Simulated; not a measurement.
# Cu2Ce2Si2, PBEsol +U: a self-consistent calculation at fixed positions

Program: an electronic-structure code (development build), plane waves with its own PAW datasets. The cell is a known structure type with other elements put in, at an estimated volume. It was generated, and needn't be a real material.

## Input

Lengths are in Å, energies in eV and positions fractional. Keys for the starting density, mixing and convergence are left out.

```yaml
crystal:
  lattice:
    - [2.14807, 3.720561, 0.0]
    - [-2.14807, 3.720561, 0.0]
    - [0.0, 0.0, 7.372711]
  atoms:
    - { symbol: Cu, position: [0.3333, 0.3334, 0.25] }
    - { symbol: Cu, position: [0.6666, 0.6667, 0.75] }
    - { symbol: Ce, position: [0.0, 0.0, 0.0] }
    - { symbol: Ce, position: [0.0, 0.0, 0.5] }
    - { symbol: Si, position: [0.3333, 0.3334, 0.75] }
    - { symbol: Si, position: [0.6666, 0.6667, 0.25] }
kpoints:
  mp_grid: { grid: [5, 5, 3], shift: [0.0, 0.0, 0.5] }
magnetization:
  spin_polarized: false
scf:
  occupations: { method: gaussian, width: 0.2298 }
hamiltonian:
  pseudopotentials: { kind: paw }
  xc: pbesol
  hubbard:
    projectors: all-electron-ortho-atomic
    sites:
      - { species: Ce, l: f, u_eff: 6.91 }
      - { species: Cu, l: d, u_eff: 5.07 }
basis:
  ecutwfc: 420
```

## Result

- Free energy: -27387.0767 eV per cell, -4564.5128 eV per atom (its zero depends on the PAW datasets)
- Energy extrapolated to zero smearing: -27386.9625 eV per cell
- Valence electrons: 70
- k-points at the start of the run: 18
- Spin: not polarised

Electrons near each atom are the smooth valence density's integral over a sphere (radii in Å: Cu 1.40, Ce 1.40, Si 1.40). The spheres may overlap, only waves up to 11 Å⁻¹ are summed, and the values aren't ionic charges.

| Atom | Electrons |
|---|---|
| Cu 1 | 18.69 |
| Cu 2 | 18.69 |
| Ce 3 | 9.25 |
| Ce 4 | 9.25 |
| Si 5 | 3.42 |
| Si 6 | 3.42 |

Eigenvalues of the Hubbard occupation matrices (for one spin):

- Cu 1 3d: 0.97 0.97 0.98 0.98 0.99
- Cu 2 3d: 0.97 0.97 0.98 0.98 0.99
- Ce 3 4f: 0.00 0.01 0.01 0.01 0.01 0.01 0.31
- Ce 4 4f: 0.00 0.01 0.01 0.01 0.01 0.01 0.31

Long-wave Fourier components of the smooth valence density, as its integral over the cell times exp(-iG·r), in electrons:

| h k l | d, Å | Re | Im |
|---|---|---|---|
| 0 1 0 | 3.721 | -5.42 | 0.01 |
| 1 0 0 | 3.721 | -5.42 | -0.01 |
| 1 1 0 | 3.721 | -5.41 | 0.00 |
| 0 0 2 | 3.686 | -23.1 | 0.00 |
| 0 1 1 | 3.322 | -23.9 | 0.01 |
| 0 1 -1 | 3.322 | 23.9 | -0.01 |
| 1 0 1 | 3.322 | -23.9 | -0.01 |
| 1 0 -1 | 3.322 | 23.9 | 0.01 |
| 1 1 1 | 3.322 | 23.9 | 0.00 |
| 1 1 -1 | 3.322 | -23.9 | 0.00 |
| 0 1 2 | 2.619 | 20.9 | 0.00 |
| 0 1 -2 | 2.619 | 20.9 | 0.00 |
| 1 0 2 | 2.619 | 20.9 | 0.00 |
| 1 0 -2 | 2.619 | 20.9 | 0.00 |

This state isn't known to be the ground state.
